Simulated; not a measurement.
# Nb3Mn3Ge3, ωPBEh: a self-consistent calculation at fixed positions

Program: an electronic-structure code (development build), plane waves with its own PAW datasets. The cell is strained, with displaced atoms. It was generated, and needn't be a real material.

## Input

Lengths are in Å, energies in eV and positions fractional. Keys for the starting density, mixing and convergence are left out.

```yaml
crystal:
  lattice:
    - [6.6678, -0.043449, 0.121367]
    - [-3.371528, 5.832842, -0.141159]
    - [0.067383, -0.051592, 3.669759]
  atoms:
    - { symbol: Nb, position: [0.571164, 0.993244, 0.512847] }
    - { symbol: Nb, position: [0.425888, 0.427929, 0.49534] }
    - { symbol: Nb, position: [0.996299, 0.585797, 0.509739] }
    - { symbol: Mn, position: [0.247094, 0.99522, 0.00534] }
    - { symbol: Mn, position: [0.741414, 0.743047, 0.007226] }
    - { symbol: Mn, position: [0.014719, 0.263903, 0.00285] }
    - { symbol: Ge, position: [0.344432, 0.674058, 0.96633] }
    - { symbol: Ge, position: [0.670713, 0.321955, 0.006235] }
    - { symbol: Ge, position: [0.99499, 0.002875, 0.496833] }
kpoints:
  mp_grid: { grid: [2, 2, 4], shift: [0, 0, 0] }
magnetization:
  spin_polarized: false
scf:
  occupations: { method: gaussian, width: 0.0493 }
hamiltonian:
  pseudopotentials: { kind: paw }
  xc: wpbeh
basis:
  ecutwfc: 420
```

## Result

The hybrid ran on the mesh above. Its free energy and density were then corrected to a 3×3×5 mesh, by adding the change that a PBE run showed between the two meshes.

- Free energy: -38238.4540 eV per cell, -4248.7171 eV per atom (its zero depends on the PAW datasets)
- Valence electrons: 126
- k-points at the start of the run: 12
- Spin: not polarised

Electrons near each atom are the smooth valence density's integral over a sphere (radii in Å: Nb 1.40, Mn 1.40, Ge 1.40). The spheres may overlap, only waves up to 11 Å⁻¹ are summed, and the values aren't ionic charges.

| Atom | Electrons |
|---|---|
| Nb 1 | 11.22 |
| Nb 2 | 11.13 |
| Nb 3 | 11.12 |
| Mn 4 | 14.66 |
| Mn 5 | 14.69 |
| Mn 6 | 14.65 |
| Ge 7 | 13.53 |
| Ge 8 | 13.43 |
| Ge 9 | 13.38 |

Long-wave Fourier components of the smooth valence density, as its integral over the cell times exp(-iG·r), in electrons:

| h k l | d, Å | Re | Im |
|---|---|---|---|
| 1 -1 0 | 5.811 | 4.82 | 1.02 |
| 0 1 0 | 5.809 | 4.90 | 1.35 |
| 1 0 0 | 5.750 | 3.97 | -0.19 |
| 0 0 1 | 3.667 | 21.1 | 1.43 |
| 1 -2 0 | 3.366 | 8.83 | -10.2 |
| 2 -1 0 | 3.332 | 11.5 | 7.00 |
| 1 1 0 | 3.331 | 9.33 | -11.1 |
| 1 -1 1 | 3.167 | -6.95 | -2.15 |
| 0 1 -1 | 3.140 | -1.83 | 0.30 |
| 1 0 1 | 3.117 | -2.36 | -1.96 |
| 1 0 -1 | 3.067 | -6.06 | 0.55 |
| 0 1 1 | 3.063 | -6.32 | -1.52 |
| 1 -1 -1 | 3.039 | -2.27 | 2.90 |
| 2 -2 0 | 2.906 | 3.84 | 3.13 |

This state isn't known to be the ground state.
